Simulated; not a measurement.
# SnCu2Se4Zn, a composed functional: a self-consistent calculation at fixed positions

Program: an electronic-structure code (development build), plane waves with its own PAW datasets. The cell is a crystal's, with a point defect. It was generated, and needn't be a real material.

## Input

Lengths are in Å, energies in eV and positions fractional. Keys for the starting density, mixing and convergence are left out.

```yaml
crystal:
  lattice:
    - [0.076281, 5.562278, -0.015131]
    - [5.495924, 0.076281, 0.298105]
    - [2.489009, 2.834359, -5.61978]
  atoms:
    - { symbol: Sn, position: [0.510239, 0.487551, 0.964878] }
    - { symbol: Cu, position: [0.703557, 0.58536, 0.228011] }
    - { symbol: Se, position: [0.382343, 0.831933, 0.785519] }
    - { symbol: Se, position: [0.120224, 0.129175, 0.26608] }
    - { symbol: Se, position: [0.909966, 0.40691, 0.738647] }
    - { symbol: Cu, position: [0.743437, 0.270084, 0.497725] }
    - { symbol: Se, position: [0.241436, 0.748091, 0.5224] }
    - { symbol: Zn, position: [0.991373, 0.998295, 0.988248] }
kpoints:
  mp_grid: { grid: [4, 4, 3], shift: [0.5, 0.5, 0.0] }
magnetization:
  spin_polarized: false
scf:
  occupations: { method: methfessel_paxton, width: 0.0486 }
  lower_state_search: "off"
hamiltonian:
  pseudopotentials: { kind: paw }
  xc: { exchange: r2scan, correlation: pbesol }
total_charge: -1
basis:
  ecutwfc: 500
```

## Result

- Free energy: -44570.5997 eV per cell, -5571.3250 eV per atom (its zero depends on the PAW datasets)
- Energy extrapolated to zero smearing: -44570.5996 eV per cell
- Valence electrons: 129
- k-points at the start of the run: 24
- Spin: not polarised

Electrons near each atom are the smooth valence density's integral over a sphere (radii in Å: Sn 1.40, Cu 1.40, Se 1.40, Zn 1.40). The spheres may overlap, only waves up to 11 Å⁻¹ are summed, and the values aren't ionic charges.

| Atom | Electrons |
|---|---|
| Sn 1 | 12.90 |
| Cu 2 | 18.61 |
| Se 3 | 15.57 |
| Se 4 | 15.25 |
| Se 5 | 15.59 |
| Cu 6 | 18.70 |
| Se 7 | 15.28 |
| Zn 8 | 11.36 |

Long-wave Fourier components of the smooth valence density, as its integral over the cell times exp(-iG·r), in electrons:

| h k l | d, Å | Re | Im |
|---|---|---|---|
| 0 0 1 | 5.737 | -6.33 | 1.34 |
| 0 1 0 | 5.155 | -13.1 | -0.81 |
| 1 0 1 | 5.019 | 5.24 | -6.55 |
| 1 0 0 | 4.989 | 5.70 | 9.94 |
| 0 1 1 | 4.748 | -5.94 | 6.98 |
| 1 1 1 | 3.956 | -13.8 | 4.39 |
| 1 -1 0 | 3.847 | -9.09 | -10.2 |
| 1 1 0 | 3.370 | 38.9 | -48.4 |
| 1 -1 1 | 3.319 | 29.5 | -42.3 |
| 0 1 -1 | 3.303 | 7.52 | 8.01 |
| 1 0 2 | 3.162 | 0.80 | -4.90 |
| 1 1 2 | 3.154 | 49.2 | 49.9 |
| 1 0 -1 | 3.140 | -13.0 | 1.47 |
| 1 -1 -1 | 3.083 | 53.5 | 43.5 |

This state isn't known to be the ground state.
